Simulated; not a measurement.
# CdSe2, PBE0: a self-consistent calculation at fixed positions

Program: an electronic-structure code (development build), plane waves with its own PAW datasets. The system is an isolated atom, molecule or cluster in a periodic box.

## Input

Lengths are in Å, energies in eV and positions fractional. Keys for the starting density, mixing and convergence are left out.

```yaml
crystal:
  lattice:
    - [13.782631, 0.0, 0.0]
    - [0.0, 15.33239, 0.0]
    - [0.0, 0.0, 13.874955]
  atoms:
    - { symbol: Cd, position: [0.505741134, 0.495749317, 0.512910746] }
    - { symbol: Se, position: [0.581327901, 0.376353783, 0.415886243] }
    - { symbol: Se, position: [0.418672099, 0.623646217, 0.584113757] }
kpoints:
  mp_grid: { grid: [1, 1, 1], shift: [0, 0, 0] }
magnetization:
  spin_polarized: false
scf:
  occupations: { method: fermi_dirac }
hamiltonian:
  pseudopotentials: { kind: paw }
  xc: pbe0
basis:
  ecutwfc: 420
```

## Result

- Free energy: -19194.8607 eV per cell, -6398.2869 eV per atom (its zero depends on the PAW datasets)
- Valence electrons: 52
- k-points at the start of the run: 1
- Spin: not polarised

Electrons near each atom are the smooth valence density's integral over a sphere (radii in Å: Cd 1.40, Se 1.40). The spheres may overlap, only waves up to 11 Å⁻¹ are summed, and the values aren't ionic charges.

| Atom | Electrons |
|---|---|
| Cd 1 | 18.70 |
| Se 2 | 14.71 |
| Se 3 | 14.70 |

Long-wave Fourier components of the smooth valence density, as its integral over the cell times exp(-iG·r), in electrons:

| h k l | d, Å | Re | Im |
|---|---|---|---|
| 0 1 0 | 15.332 | -41.9 | -0.52 |
| 0 0 1 | 13.875 | -46.5 | 1.55 |
| 1 0 0 | 13.783 | -46.8 | 0.69 |
| 0 1 1 | 10.288 | 27.1 | -1.03 |
| 0 1 -1 | 10.288 | 48.9 | 2.03 |
| 1 1 0 | 10.250 | 48.7 | -0.18 |
| 1 -1 0 | 10.250 | 27.6 | -1.19 |
| 1 0 1 | 9.778 | 49.7 | -2.20 |
| 1 0 -1 | 9.778 | 34.5 | 0.85 |
| 1 1 1 | 8.244 | -39.7 | 1.67 |
| 1 1 -1 | 8.244 | -47.7 | -1.33 |
| 1 -1 1 | 8.244 | -40.5 | 2.66 |
| 1 -1 -1 | 8.244 | -11.2 | -0.34 |
| 0 2 0 | 7.666 | 18.9 | 0.98 |

This state isn't known to be the ground state.
